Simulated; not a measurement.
# Si8Pr8O4, a composed functional: a self-consistent calculation at fixed positions

Program: an electronic-structure code (development build), plane waves with its own PAW datasets. The cell is disordered. It was generated, and needn't be a real material.

## Input

Lengths are in Å, energies in eV and positions fractional. Keys for the starting density, mixing and convergence are left out.

```yaml
crystal:
  lattice:
    - [8.158561, 0.967225, -0.288408]
    - [0.114119, 7.818366, -1.085432]
    - [-1.578333, -0.629006, 7.266374]
  atoms:
    - { symbol: Si, position: [0.584741, 0.843584, 0.718643] }
    - { symbol: Si, position: [0.629671, 0.1662, 0.890106] }
    - { symbol: Si, position: [0.082992, 0.817659, 0.477208] }
    - { symbol: Si, position: [0.013738, 0.532081, 0.703093] }
    - { symbol: Si, position: [0.107296, 0.969537, 0.889941] }
    - { symbol: Si, position: [0.751551, 0.859347, 0.021552] }
    - { symbol: Si, position: [0.914838, 0.039627, 0.62079] }
    - { symbol: Si, position: [0.672768, 0.229479, 0.50955] }
    - { symbol: Pr, position: [0.337953, 0.590363, 0.642418] }
    - { symbol: Pr, position: [0.018104, 0.059211, 0.248194] }
    - { symbol: Pr, position: [0.9777, 0.484498, 0.299095] }
    - { symbol: Pr, position: [0.342079, 0.522182, 0.163475] }
    - { symbol: Pr, position: [0.231801, 0.205982, 0.707705] }
    - { symbol: Pr, position: [0.663266, 0.797707, 0.35637] }
    - { symbol: Pr, position: [0.738939, 0.489253, 0.862407] }
    - { symbol: Pr, position: [0.429086, 0.08273, 0.123743] }
    - { symbol: O, position: [0.12909, 0.254233, 0.063779] }
    - { symbol: O, position: [0.516173, 0.753156, 0.968788] }
    - { symbol: O, position: [0.147113, 0.717562, 0.940076] }
    - { symbol: O, position: [0.763206, 0.554703, 0.546547] }
kpoints:
  mp_grid: { grid: [3, 3, 3], shift: [0.0, 0.0, 0.0] }
magnetization:
  spin_polarized: false
scf:
  occupations: { method: fermi_dirac }
  lower_state_search: "off"
hamiltonian:
  pseudopotentials: { kind: paw }
  xc: { exchange: { rpw86: 0.77, rpbe: 0.23 }, correlation: lda }
basis:
  ecutwfc: 420
```

## Result

- Free energy: -63992.3563 eV per cell, -3199.6178 eV per atom (its zero depends on the PAW datasets)
- Energy extrapolated to zero smearing: -63990.8520 eV per cell
- Valence electrons: 160
- k-points at the start of the run: 14
- Spin: not polarised

Electrons near each atom are the smooth valence density's integral over a sphere (radii in Å: Si 1.40, Pr 1.40, O 0.95). The spheres may overlap, only waves up to 11 Å⁻¹ are summed, and the values aren't ionic charges.

| Atom | Electrons |
|---|---|
| Si 1 | 3.35 |
| Si 2 | 3.20 |
| Si 3 | 3.54 |
| Si 4 | 3.30 |
| Si 5 | 3.42 |
| Si 6 | 3.51 |
| Si 7 | 3.61 |
| Si 8 | 3.14 |
| Pr 9 | 10.57 |
| Pr 10 | 10.58 |
| Pr 11 | 10.59 |
| Pr 12 | 10.45 |
| Pr 13 | 10.53 |
| Pr 14 | 10.56 |
| Pr 15 | 10.56 |
| Pr 16 | 10.54 |
| O 17 | 5.58 |
| O 18 | 5.60 |
| O 19 | 5.57 |
| O 20 | 5.58 |

Long-wave Fourier components of the smooth valence density, as its integral over the cell times exp(-iG·r), in electrons:

| h k l | d, Å | Re | Im |
|---|---|---|---|
| 1 0 0 | 7.923 | 2.13 | -8.18 |
| 0 1 0 | 7.673 | -12.1 | 6.28 |
| 0 0 1 | 7.080 | 9.31 | -4.89 |
| 1 0 -1 | 6.018 | -10.4 | -3.17 |
| 0 1 -1 | 5.794 | 6.27 | 4.65 |
| 1 1 0 | 5.760 | -13.0 | -13.5 |
| 1 1 -1 | 5.370 | -5.56 | -12.1 |
| 1 -1 0 | 5.293 | 12.2 | 9.78 |
| 0 1 1 | 4.763 | 5.85 | -14.1 |
| 1 0 1 | 4.760 | -6.46 | -17.2 |
| 1 -1 -1 | 4.283 | -13.5 | -1.65 |
| 1 -1 1 | 4.197 | 7.05 | -3.44 |
| 2 0 0 | 3.961 | -5.31 | -7.40 |
| 1 1 1 | 3.907 | 4.05 | 5.91 |

This state isn't known to be the ground state.
